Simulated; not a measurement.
# Pt6Sn2, r2SCAN: a self-consistent calculation at fixed positions

Program: an electronic-structure code (development build), plane waves with its own PAW datasets. The cell is a known structure type with other elements put in, then strained and with its atoms displaced. It was generated, and needn't be a real material.

## Input

Lengths are in Å, energies in eV and positions fractional. Keys for the starting density, mixing and convergence are left out.

```yaml
crystal:
  lattice:
    - [2.890586, 5.052404, -0.009591]
    - [-2.922486, 5.070821, -0.011827]
    - [0.001786, -0.00988, 4.673514]
  atoms:
    - { symbol: Pt, position: [0.831786, 0.842087, 0.309812] }
    - { symbol: Pt, position: [0.151809, 0.684163, 0.780584] }
    - { symbol: Pt, position: [0.370846, 0.833106, 0.202207] }
    - { symbol: Pt, position: [0.173371, 0.160192, 0.732883] }
    - { symbol: Pt, position: [0.885187, 0.270981, 0.182357] }
    - { symbol: Pt, position: [0.683795, 0.122751, 0.726908] }
    - { symbol: Sn, position: [0.377337, 0.27609, 0.182622] }
    - { symbol: Sn, position: [0.736, 0.619522, 0.777499] }
kpoints:
  mp_grid: { grid: [4, 4, 4], shift: [0.5, 0.0, 0.5] }
magnetization:
  spin_polarized: false
scf:
  occupations: { method: fermi_dirac }
  lower_state_search: "off"
hamiltonian:
  pseudopotentials: { kind: paw }
  xc: r2scan
basis:
  ecutwfc: 500
```

## Result

- Free energy: -87298.1280 eV per cell, -10912.2660 eV per atom (its zero depends on the PAW datasets)
- Energy extrapolated to zero smearing: -87298.0685 eV per cell
- Valence electrons: 136
- k-points at the start of the run: 32
- Spin: not polarised

Electrons near each atom are the smooth valence density's integral over a sphere (radii in Å: Pt 1.40, Sn 1.40). The spheres may overlap, only waves up to 11 Å⁻¹ are summed, and the values aren't ionic charges.

| Atom | Electrons |
|---|---|
| Pt 1 | 17.22 |
| Pt 2 | 17.05 |
| Pt 3 | 17.07 |
| Pt 4 | 17.13 |
| Pt 5 | 17.13 |
| Pt 6 | 17.22 |
| Sn 7 | 12.39 |
| Sn 8 | 12.40 |

Long-wave Fourier components of the smooth valence density, as its integral over the cell times exp(-iG·r), in electrons:

| h k l | d, Å | Re | Im |
|---|---|---|---|
| 1 1 0 | 5.061 | -2.20 | 0.80 |
| 0 1 0 | 5.055 | 16.3 | -2.11 |
| 1 0 0 | 5.027 | 8.78 | 3.62 |
| 0 0 1 | 4.673 | 10.4 | 3.24 |
| 1 1 -1 | 3.441 | 11.8 | -7.55 |
| 0 1 -1 | 3.436 | -8.03 | 1.67 |
| 0 1 1 | 3.427 | -3.81 | -9.16 |
| 1 1 1 | 3.426 | -3.63 | -9.12 |
| 1 0 -1 | 3.425 | -5.91 | -13.5 |
| 1 0 1 | 3.420 | 1.41 | 0.35 |
| 1 2 0 | 2.926 | -6.39 | 4.07 |
| 2 1 0 | 2.910 | -5.98 | -2.76 |
| 1 -1 0 | 2.906 | -5.16 | 1.12 |
| 2 2 0 | 2.531 | -36.0 | 1.29 |

This state isn't known to be the ground state.
